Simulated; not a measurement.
# Rb4O2, r2SCAN: a self-consistent calculation at fixed positions

Program: an electronic-structure code (development build), plane waves with its own PAW datasets. The cell is disordered. It was generated, and needn't be a real material.

## Input

Lengths are in Å, energies in eV and positions fractional. Keys for the starting density, mixing and convergence are left out.

```yaml
crystal:
  lattice:
    - [5.406369, -0.57579, 0.129744]
    - [-0.720144, 4.980541, 0.487463]
    - [0.803514, -0.972612, 6.321168]
  atoms:
    - { symbol: Rb, position: [0.342314, 0.282198, 0.770494] }
    - { symbol: Rb, position: [0.02937, 0.173493, 0.31372] }
    - { symbol: Rb, position: [0.636416, 0.566521, 0.194677] }
    - { symbol: Rb, position: [0.942006, 0.679708, 0.681868] }
    - { symbol: O, position: [0.132605, 0.712921, 0.16982] }
    - { symbol: O, position: [0.5399, 0.995514, 0.43754] }
kpoints:
  mp_grid: { grid: [4, 4, 3], shift: [0.5, 0.0, 0.5] }
magnetization:
  spin_polarized: false
scf:
  occupations: { method: gaussian, width: 0.091 }
  lower_state_search: "off"
hamiltonian:
  pseudopotentials: { kind: paw }
  xc: r2scan
basis:
  ecutwfc: 500
```

## Result

- Free energy: -14247.3363 eV per cell, -2374.5561 eV per atom (its zero depends on the PAW datasets)
- Energy extrapolated to zero smearing: -14247.3362 eV per cell
- Valence electrons: 48
- k-points at the start of the run: 24
- Spin: not polarised

Electrons near each atom are the smooth valence density's integral over a sphere (radii in Å: Rb 1.40, O 0.95). The spheres may overlap, only waves up to 11 Å⁻¹ are summed, and the values aren't ionic charges.

| Atom | Electrons |
|---|---|
| Rb 1 | 7.49 |
| Rb 2 | 7.56 |
| Rb 3 | 7.53 |
| Rb 4 | 7.46 |
| O 5 | 5.50 |
| O 6 | 5.48 |

Long-wave Fourier components of the smooth valence density, as the integral over the cell of the density times exp(-iG·r), in electrons:

| h k l | d, Å | Re | Im |
|---|---|---|---|
| 0 0 1 | 6.356 | -5.08 | -7.59 |
| 1 0 0 | 5.214 | 2.93 | -2.36 |
| 0 1 0 | 4.901 | -2.44 | 2.30 |
| 1 0 1 | 4.367 | 3.68 | -4.19 |
| 1 -1 0 | 4.083 | 3.23 | -6.79 |
| 0 1 -1 | 3.946 | -10.6 | 4.15 |
| 0 1 1 | 3.820 | -4.52 | 0.71 |
| 1 0 -1 | 3.763 | -1.73 | -1.67 |
| 1 -1 1 | 3.689 | 10.2 | -0.16 |
| 1 -1 -1 | 3.228 | -2.41 | -5.66 |
| 1 1 0 | 3.213 | -5.85 | 2.72 |
| 0 0 2 | 3.178 | -12.9 | -2.64 |
| 1 1 1 | 2.953 | -2.94 | -8.06 |
| 1 0 2 | 2.916 | -4.79 | -1.32 |

This state isn't known to be the ground state.
